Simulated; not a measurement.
# ReAg2Cl6, r2SCAN: a self-consistent calculation at fixed positions

Program: an electronic-structure code (development build), plane waves with its own PAW datasets. The cell is strained, with displaced atoms. It was generated, and needn't be a real material.

## Input

Lengths are in Å, energies in eV and positions fractional. Keys for the starting density, mixing and convergence are left out.

```yaml
crystal:
  lattice:
    - [6.359963, 0.023497, -0.049902]
    - [-3.159632, 5.676373, -0.014391]
    - [-3.215537, 1.845749, 5.456186]
  atoms:
    - { symbol: Re, position: [0.516049, 0.509741, 0.498516] }
    - { symbol: Ag, position: [0.788487, 0.222531, 0.357923] }
    - { symbol: Ag, position: [0.244409, 0.739126, 0.693385] }
    - { symbol: Cl, position: [0.335057, 0.232347, 0.225655] }
    - { symbol: Cl, position: [0.804184, 0.905735, 0.233289] }
    - { symbol: Cl, position: [0.1275, 0.670856, 0.201695] }
    - { symbol: Cl, position: [0.590005, 0.707526, 0.726674] }
    - { symbol: Cl, position: [0.262787, 0.164369, 0.736703] }
    - { symbol: Cl, position: [0.827875, 0.375577, 0.769101] }
kpoints:
  mp_grid: { grid: [4, 4, 4], shift: [0.5, 0.0, 0.0] }
magnetization:
  spin_polarized: false
scf:
  occupations: { method: fermi_dirac }
  lower_state_search: "off"
hamiltonian:
  pseudopotentials: { kind: paw }
  xc: r2scan
basis:
  ecutwfc: 500
```

## Result

- Free energy: -32593.5385 eV per cell, -3621.5043 eV per atom (its zero depends on the PAW datasets)
- Energy extrapolated to zero smearing: -32593.3943 eV per cell
- Valence electrons: 95
- k-points at the start of the run: 32
- Spin: not polarised

Electrons near each atom are the smooth valence density's integral over a sphere (radii in Å: Re 1.40, Ag 1.40, Cl 1.28). The spheres may overlap, only waves up to 11 Å⁻¹ are summed, and the values aren't ionic charges.

| Atom | Electrons |
|---|---|
| Re 1 | 13.68 |
| Ag 2 | 17.86 |
| Ag 3 | 18.01 |
| Cl 4 | 6.19 |
| Cl 5 | 6.17 |
| Cl 6 | 6.19 |
| Cl 7 | 6.52 |
| Cl 8 | 6.24 |
| Cl 9 | 6.40 |

Long-wave Fourier components of the smooth valence density, as its integral over the cell times exp(-iG·r), in electrons:

| h k l | d, Å | Re | Im |
|---|---|---|---|
| 0 0 1 | 5.444 | -25.6 | 2.50 |
| 0 1 0 | 5.394 | -10.2 | 0.04 |
| 1 -1 -1 | 5.252 | -3.21 | -0.82 |
| 1 0 0 | 5.237 | -6.97 | -0.53 |
| 1 0 -1 | 4.644 | -11.0 | 1.31 |
| 0 1 1 | 4.637 | -12.2 | -4.20 |
| 1 -1 0 | 4.567 | -12.4 | 3.87 |
| 0 1 -1 | 3.339 | 26.2 | 9.62 |
| 1 -1 -2 | 3.296 | 21.5 | 4.69 |
| 1 1 0 | 3.267 | 28.4 | -0.92 |
| 1 0 1 | 3.261 | 26.6 | -10.7 |
| 1 -2 -1 | 3.247 | 24.7 | -4.14 |
| 2 -1 -1 | 3.180 | 21.9 | -5.91 |
| 1 0 -2 | 2.843 | 13.2 | 5.04 |

This state isn't known to be the ground state.
